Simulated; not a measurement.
# PdSbYb, a composed functional: a self-consistent calculation at fixed positions

Program: an electronic-structure code (development build), plane waves with its own PAW datasets. The cell matches entry 1538721 of the Crystallography Open Database, at 1.018 times its volume per atom.

## Input

Lengths are in Å, energies in eV and positions fractional. Keys for the starting density, mixing and convergence are left out.

```yaml
crystal:
  lattice:
    - [0.0, 3.255257, 3.255257]
    - [3.255257, 0.0, 3.255257]
    - [3.255257, 3.255257, 0.0]
  atoms:
    - { symbol: Pd, position: [0.0, 0.0, 0.0] }
    - { symbol: Sb, position: [0.5, 0.5, 0.5] }
    - { symbol: Yb, position: [0.25, 0.25, 0.25] }
kpoints:
  mp_grid: { grid: [3, 3, 3], shift: [0, 0, 0] }
magnetization:
  spin_polarized: false
scf:
  occupations: { method: fermi_dirac }
hamiltonian:
  pseudopotentials: { kind: paw }
  xc:
    exchange: pbe
    correlation: pbe
    exx: [{ coeff: 0.375, omega: 0.88 }, { coeff: 0.069 }]
basis:
  ecutwfc: 420
```

## Result

The hybrid ran on the mesh above. Its free energy and density were then corrected to a 5×5×5 mesh, by adding the change that a PBE run showed between the two meshes.

- Free energy: -27259.6324 eV per cell, -9086.5441 eV per atom (its zero depends on the PAW datasets)
- Valence electrons: 57
- k-points at the start of the run: 4
- Spin: not polarised

Electrons near each atom are the smooth valence density's integral over a sphere (radii in Å: Pd 1.40, Sb 1.40, Yb 1.40). The spheres may overlap, only waves up to 11 Å⁻¹ are summed, and the values aren't ionic charges.

| Atom | Electrons |
|---|---|
| Pd 1 | 17.30 |
| Sb 2 | 13.24 |
| Yb 3 | 22.42 |

Long-wave Fourier components of the smooth valence density, as its integral over the cell times exp(-iG·r), in electrons:

| h k l | d, Å | Re | Im |
|---|---|---|---|
| 0 1 0 | 3.759 | 3.09 | -18.5 |
| 1 0 0 | 3.759 | 3.09 | -18.5 |
| 1 1 1 | 3.759 | 3.09 | 18.5 |
| 0 0 1 | 3.759 | 3.09 | -18.5 |
| 0 1 1 | 3.255 | 4.58 | 0.00 |
| 1 0 1 | 3.255 | 4.58 | 0.00 |
| 1 1 0 | 3.255 | 4.58 | 0.00 |
| 1 1 2 | 2.302 | 29.6 | 0.00 |
| 1 2 1 | 2.302 | 29.6 | 0.00 |
| 1 -1 0 | 2.302 | 29.6 | 0.00 |
| 2 1 1 | 2.302 | 29.6 | 0.00 |
| 0 1 -1 | 2.302 | 29.6 | 0.00 |
| 1 0 -1 | 2.302 | 29.6 | 0.00 |
| 0 1 2 | 1.963 | 1.55 | 11.7 |

This state isn't known to be the ground state.
